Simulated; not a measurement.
# NiC2H6, PBE: a self-consistent calculation at fixed positions

Program: an electronic-structure code (development build), plane waves with its own PAW datasets. The system is an isolated atom, molecule or cluster in a periodic box.

## Input

Lengths are in Å, energies in eV and positions fractional. Keys for the starting density, mixing and convergence are left out.

```yaml
crystal:
  lattice:
    - [10.404334, 0.0, 0.0]
    - [0.0, 9.820982, 0.0]
    - [0.0, 0.0, 11.560187]
  atoms:
    - { symbol: Ni, position: [0.440563291, 0.542707413, 0.464912552] }
    - { symbol: C, position: [0.581038443, 0.452981307, 0.38861112] }
    - { symbol: H, position: [0.639984148, 0.42493721, 0.450561728] }
    - { symbol: H, position: [0.555241903, 0.381400266, 0.324019422] }
    - { symbol: H, position: [0.632627412, 0.543100582, 0.334336511] }
    - { symbol: C, position: [0.434239701, 0.515756882, 0.637049089] }
    - { symbol: H, position: [0.522117015, 0.464138122, 0.653091949] }
    - { symbol: H, position: [0.432572694, 0.618599734, 0.675980578] }
    - { symbol: H, position: [0.360015852, 0.44574606, 0.660881597] }
kpoints:
  mp_grid: { grid: [1, 1, 1], shift: [0.0, 0.0, 0.0] }
magnetization:
  spin_polarized: false
scf:
  occupations: { method: methfessel_paxton, width: 0.0107 }
  lower_state_search: "off"
hamiltonian:
  pseudopotentials: { kind: paw }
  xc: pbe
basis:
  ecutwfc: 420
```

## Result

- Free energy: -6434.0824 eV per cell, -714.8980 eV per atom (its zero depends on the PAW datasets)
- Energy extrapolated to zero smearing: -6434.0824 eV per cell
- Valence electrons: 32
- k-points at the start of the run: 1
- Spin: not polarised

Electrons near each atom are the smooth valence density's integral over a sphere (radii in Å: Ni 1.38, C 1.06, H 0.66). The spheres may overlap, only waves up to 11 Å⁻¹ are summed, and the values aren't ionic charges.

| Atom | Electrons |
|---|---|
| Ni 1 | 17.51 |
| C 2 | 4.43 |
| H 3 | 1.02 |
| H 4 | 0.90 |
| H 5 | 0.74 |
| C 6 | 4.37 |
| H 7 | 0.91 |
| H 8 | 0.84 |
| H 9 | 0.89 |

Long-wave Fourier components of the smooth valence density, as its integral over the cell times exp(-iG·r), in electrons:

| h k l | d, Å | Re | Im |
|---|---|---|---|
| 0 0 1 | 11.560 | -26.0 | -2.91 |
| 1 0 0 | 10.404 | -27.8 | -5.25 |
| 0 1 0 | 9.821 | -29.3 | 3.13 |
| 1 0 1 | 7.733 | 25.7 | 7.42 |
| 1 0 -1 | 7.733 | 19.9 | 2.51 |
| 0 1 1 | 7.485 | 23.4 | -0.63 |
| 0 1 -1 | 7.485 | 24.6 | -5.83 |
| 1 1 0 | 7.142 | 28.1 | 1.97 |
| 1 -1 0 | 7.142 | 22.8 | 8.07 |
| 1 1 1 | 6.076 | -25.3 | -4.47 |
| 1 1 -1 | 6.076 | -21.4 | 1.20 |
| 1 -1 1 | 6.076 | -21.8 | -9.42 |
| 1 -1 -1 | 6.076 | -15.7 | -6.30 |
| 0 0 2 | 5.780 | 13.6 | 6.72 |

This state isn't known to be the ground state.
